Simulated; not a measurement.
# Fe2As2, r2SCAN +U: a self-consistent calculation at fixed positions

Program: an electronic-structure code (development build), plane waves with its own PAW datasets. The cell is a known structure type with other elements put in, at an estimated volume. It was generated, and needn't be a real material.

## Input

Lengths are in Å, energies in eV and positions fractional. Keys for the starting density, mixing and convergence are left out.

```yaml
crystal:
  lattice:
    - [2.84595002, 2.84595002, 0.0]
    - [-2.84595002, 2.84595002, 0.0]
    - [0.0, 0.0, 5.69190003]
  atoms:
    - { symbol: Fe, position: [0.0, 0.0, 0.0], spin: 3.5 }
    - { symbol: Fe, position: [0.5, 0.5, 0.5], spin: 3.5 }
    - { symbol: As, position: [0.5, 0.0, 0.25] }
    - { symbol: As, position: [0.0, 0.5, 0.75] }
  symmetry: { detect: false, time_reversal: true }
kpoints:
  mp_grid: { grid: [5, 5, 3], shift: [0.5, 0.5, 0.5] }
magnetization:
  spin_polarized: true
scf:
  occupations: { method: fermi_dirac }
hamiltonian:
  pseudopotentials: { kind: paw }
  xc: r2scan
  hubbard:
    projectors: all-electron-ortho-atomic
    sites: [{ species: Fe, l: d, u_eff: 1.74 }]
basis:
  ecutwfc: 500
```

## Result

- Free energy: -18698.2281 eV per cell, -4674.5570 eV per atom (its zero depends on the PAW datasets)
- Energy extrapolated to zero smearing: -18698.2130 eV per cell
- Valence electrons: 62
- k-points at the start of the run: 38
- Spin: collinear
- Total spin moment of the cell: about 0.0 μB

Electrons near each atom are the smooth valence density's integral over a sphere (radii in Å: Fe 1.40, As 1.40). The spheres may overlap, only waves up to 11 Å⁻¹ are summed, and the values aren't ionic charges. The spin moments are the program's own, from other spheres that don't overlap.

| Atom | Electrons | Spin moment, μB |
|---|---|---|
| Fe 1 | 15.22 | -3.55 |
| Fe 2 | 15.22 | 3.55 |
| As 3 | 14.25 | 0.00 |
| As 4 | 14.25 | 0.00 |

Long-wave Fourier components of the smooth valence density, as the integral over the cell of the density times exp(-iG·r), in electrons:

| h k l | d, Å | Re | Im |
|---|---|---|---|
| 0 1 1 | 3.286 | 23.6 | -21.4 |
| 0 1 -1 | 3.286 | 23.6 | 21.4 |
| 1 0 1 | 3.286 | 23.6 | 21.4 |
| 1 0 -1 | 3.286 | 23.6 | -21.4 |
| 1 1 0 | 2.846 | 2.41 | 0.00 |
| 1 -1 0 | 2.846 | 2.41 | 0.00 |
| 0 0 2 | 2.846 | 2.47 | 0.00 |
| 0 2 0 | 2.012 | 31.2 | 0.00 |
| 2 0 0 | 2.012 | 31.2 | 0.00 |
| 1 1 2 | 2.012 | 31.3 | 0.00 |
| 1 1 -2 | 2.012 | 31.3 | 0.00 |
| 1 -1 2 | 2.012 | 31.3 | 0.00 |
| 1 -1 -2 | 2.012 | 31.3 | 0.00 |
| 1 2 1 | 1.716 | 14.2 | 11.9 |

This state isn't known to be the ground state.
